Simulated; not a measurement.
# Ga3Tb, HSE06: a self-consistent calculation at fixed positions

Program: an electronic-structure code (development build), plane waves with its own PAW datasets. The cell matches entry 1523405 of the Crystallography Open Database, at 0.990 times its volume per atom.

## Input

Lengths are in Å, energies in eV and positions fractional. Keys for the starting density, mixing and convergence are left out.

```yaml
crystal:
  lattice:
    - [4.27108, 0.0, 0.0]
    - [0.0, 4.27108, 0.0]
    - [0.0, 0.0, 4.27108]
  atoms:
    - { symbol: Ga, position: [0.0, 0.5, 0.5] }
    - { symbol: Ga, position: [0.5, 0.0, 0.5] }
    - { symbol: Ga, position: [0.5, 0.5, 0.0] }
    - { symbol: Tb, position: [0.0, 0.0, 0.0], spin: 6.0 }
kpoints:
  mp_grid: { grid: [4, 4, 4], shift: [0, 0, 0] }
magnetization:
  spin_polarized: true
scf:
  occupations: { method: fermi_dirac, width: 0.0147 }
hamiltonian:
  pseudopotentials: { kind: paw }
  xc: hse06
basis:
  ecutwfc: 420
```

## Result

- Free energy: -21298.1176 eV per cell, -5324.5294 eV per atom (its zero depends on the PAW datasets)
- Energy extrapolated to zero smearing: -21298.1172 eV per cell
- Valence electrons: 58
- k-points at the start of the run: 10
- Spin: collinear
- Total spin moment of the cell: about 6.1 μB

Electrons near each atom are the smooth valence density's integral over a sphere (radii in Å: Ga 1.40, Tb 1.40). The spheres may overlap, only waves up to 11 Å⁻¹ are summed, and the values aren't ionic charges. The spin moments are the program's own, from other spheres that don't overlap.

| Atom | Electrons | Spin moment, μB |
|---|---|---|
| Ga 1 | 11.88 | 0.00 |
| Ga 2 | 11.88 | 0.00 |
| Ga 3 | 11.88 | -0.01 |
| Tb 4 | 16.70 | 6.10 |

Long-wave Fourier components of the smooth valence density, as its integral over the cell times exp(-iG·r), in electrons:

| h k l | d, Å | Re | Im |
|---|---|---|---|
| 0 0 1 | 4.271 | 3.73 | 0.00 |
| 0 1 0 | 4.271 | 3.74 | 0.00 |
| 1 0 0 | 4.271 | 3.74 | 0.00 |
| 0 1 1 | 3.020 | 2.34 | 0.00 |
| 0 1 -1 | 3.020 | 2.34 | 0.00 |
| 1 0 1 | 3.020 | 2.34 | 0.00 |
| 1 0 -1 | 3.020 | 2.34 | 0.00 |
| 1 1 0 | 3.020 | 2.34 | 0.00 |
| 1 -1 0 | 3.020 | 2.34 | 0.00 |
| 1 1 1 | 2.466 | 33.7 | 0.00 |
| 1 1 -1 | 2.466 | 33.7 | 0.00 |
| 1 -1 1 | 2.466 | 33.7 | 0.00 |
| 1 -1 -1 | 2.466 | 33.7 | 0.00 |
| 0 0 2 | 2.135 | 30.0 | 0.00 |

A later search on this cell and these settings reached a lower state, so the state above isn't the ground state. A hybrid can settle in a wrong state on a partly filled d or f shell, so these values are doubtful.
